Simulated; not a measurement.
# Li2Cs2Ba2, r2SCAN: a self-consistent calculation at fixed positions

Program: an electronic-structure code (development build), plane waves with its own PAW datasets. The cell is a known structure type with other elements put in, at an estimated volume. It was generated, and needn't be a real material.

## Input

Lengths are in Å, energies in eV and positions fractional. Keys for the starting density, mixing and convergence are left out.

```yaml
crystal:
  lattice:
    - [5.061739, 0.0, 0.0]
    - [-2.530869, 4.383599, 0.0]
    - [0.0, 0.0, 10.108483]
  atoms:
    - { symbol: Li, position: [0.3333, 0.6667, 0.75] }
    - { symbol: Li, position: [0.6666, 0.3333, 0.25] }
    - { symbol: Cs, position: [0.3333, 0.6667, 0.25] }
    - { symbol: Cs, position: [0.6666, 0.3333, 0.75] }
    - { symbol: Ba, position: [0.0, 0.0, 0.0] }
    - { symbol: Ba, position: [0.0, 0.0, 0.5] }
kpoints:
  mp_grid: { grid: [4, 4, 2], shift: [0.0, 0.0, 0.0] }
magnetization:
  spin_polarized: false
scf:
  occupations: { method: fermi_dirac }
  lower_state_search: "off"
hamiltonian:
  pseudopotentials: { kind: paw }
  xc: r2scan
basis:
  ecutwfc: 500
```

## Result

- Free energy: -23707.5910 eV per cell, -3951.2652 eV per atom (its zero depends on the PAW datasets)
- Energy extrapolated to zero smearing: -23707.4883 eV per cell
- Valence electrons: 44
- k-points at the start of the run: 14
- Spin: not polarised

Electrons near each atom are the smooth valence density's integral over a sphere (radii in Å: Li 1.40, Cs 1.40, Ba 1.40). The spheres may overlap, only waves up to 11 Å⁻¹ are summed, and the values aren't ionic charges.

| Atom | Electrons |
|---|---|
| Li 1 | 2.61 |
| Li 2 | 2.61 |
| Cs 3 | 6.74 |
| Cs 4 | 6.74 |
| Ba 5 | 7.36 |
| Ba 6 | 7.36 |

Long-wave Fourier components of the smooth valence density, as its integral over the cell times exp(-iG·r), in electrons:

| h k l | d, Å | Re | Im |
|---|---|---|---|
| 0 0 2 | 5.054 | -3.27 | 0.00 |
| 0 1 0 | 4.384 | 3.91 | 0.00 |
| 1 0 0 | 4.384 | 3.91 | 0.00 |
| 1 -1 0 | 4.384 | 3.91 | 0.00 |
| 0 1 1 | 4.022 | 4.16 | 0.00 |
| 0 1 -1 | 4.022 | -4.16 | 0.00 |
| 1 0 1 | 4.022 | -4.16 | 0.00 |
| 1 0 -1 | 4.022 | 4.16 | 0.00 |
| 1 -1 1 | 4.022 | 4.16 | 0.00 |
| 1 -1 -1 | 4.022 | -4.16 | 0.00 |
| 0 1 2 | 3.312 | 13.2 | 0.00 |
| 0 1 -2 | 3.312 | 13.2 | 0.00 |
| 1 0 2 | 3.312 | 13.2 | 0.00 |
| 1 0 -2 | 3.312 | 13.2 | 0.00 |

This state isn't known to be the ground state.
